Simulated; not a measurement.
# Sr2Cl3Co, HSE06: a self-consistent calculation at fixed positions

Program: an electronic-structure code (development build), plane waves with its own PAW datasets. The cell is a known structure type with other elements put in, at an estimated volume. It was generated, and needn't be a real material.

## Input

Lengths are in Å, energies in eV and positions fractional. Keys for the starting density, mixing and convergence are left out.

```yaml
crystal:
  lattice:
    - [2.850391, 2.92035, 0.0]
    - [2.850391, -2.92035, 0.0]
    - [1.80391, 0.0, -12.754753]
  atoms:
    - { symbol: Sr, position: [0.433, 0.433, 0.728] }
    - { symbol: Sr, position: [0.567, 0.567, 0.272] }
    - { symbol: Cl, position: [0.0, 0.0, 0.657] }
    - { symbol: Cl, position: [0.0, 0.0, 0.343] }
    - { symbol: Co, position: [0.0, 0.0, 0.5] }
    - { symbol: Cl, position: [0.5, 0.5, 0.5] }
kpoints:
  mp_grid: { grid: [3, 3, 1], shift: [0, 0, 0] }
magnetization:
  spin_polarized: false
scf:
  occupations: { method: fermi_dirac }
hamiltonian:
  pseudopotentials: { kind: paw }
  xc: hse06
basis:
  ecutwfc: 420
```

## Result

The hybrid ran on the mesh above. Its free energy and density were then corrected to a 5×5×2 mesh, by adding the change that a PBE run showed between the two meshes.

- Free energy: -15462.4517 eV per cell, -2577.0753 eV per atom (its zero depends on the PAW datasets)
- Valence electrons: 58
- k-points at the start of the run: 4
- Spin: not polarised

Electrons near each atom are the smooth valence density's integral over a sphere (radii in Å: Sr 1.40, Cl 1.28, Co 1.39). The spheres may overlap, only waves up to 11 Å⁻¹ are summed, and the values aren't ionic charges.

| Atom | Electrons |
|---|---|
| Sr 1 | 7.98 |
| Sr 2 | 7.98 |
| Cl 3 | 6.48 |
| Cl 4 | 6.48 |
| Co 5 | 17.03 |
| Cl 6 | 6.23 |

Long-wave Fourier components of the smooth valence density, as its integral over the cell times exp(-iG·r), in electrons:

| h k l | d, Å | Re | Im |
|---|---|---|---|
| 0 0 1 | 12.755 | -33.4 | 0.00 |
| 0 0 2 | 6.377 | 2.18 | 0.00 |
| 0 0 3 | 4.252 | -4.47 | 0.00 |
| 0 1 0 | 4.059 | 8.02 | 0.00 |
| 1 0 0 | 4.059 | 8.02 | 0.00 |
| 0 1 1 | 3.986 | -8.22 | 0.00 |
| 1 0 1 | 3.986 | -8.22 | 0.00 |
| 0 1 -1 | 3.760 | -17.5 | 0.00 |
| 1 0 -1 | 3.760 | -17.5 | 0.00 |
| 0 1 2 | 3.592 | 14.3 | 0.00 |
| 1 0 2 | 3.592 | 14.3 | 0.00 |
| 0 1 -2 | 3.278 | 16.3 | 0.00 |
| 1 0 -2 | 3.278 | 16.3 | 0.00 |
| 0 0 4 | 3.189 | 20.2 | 0.00 |

This state isn't known to be the ground state.
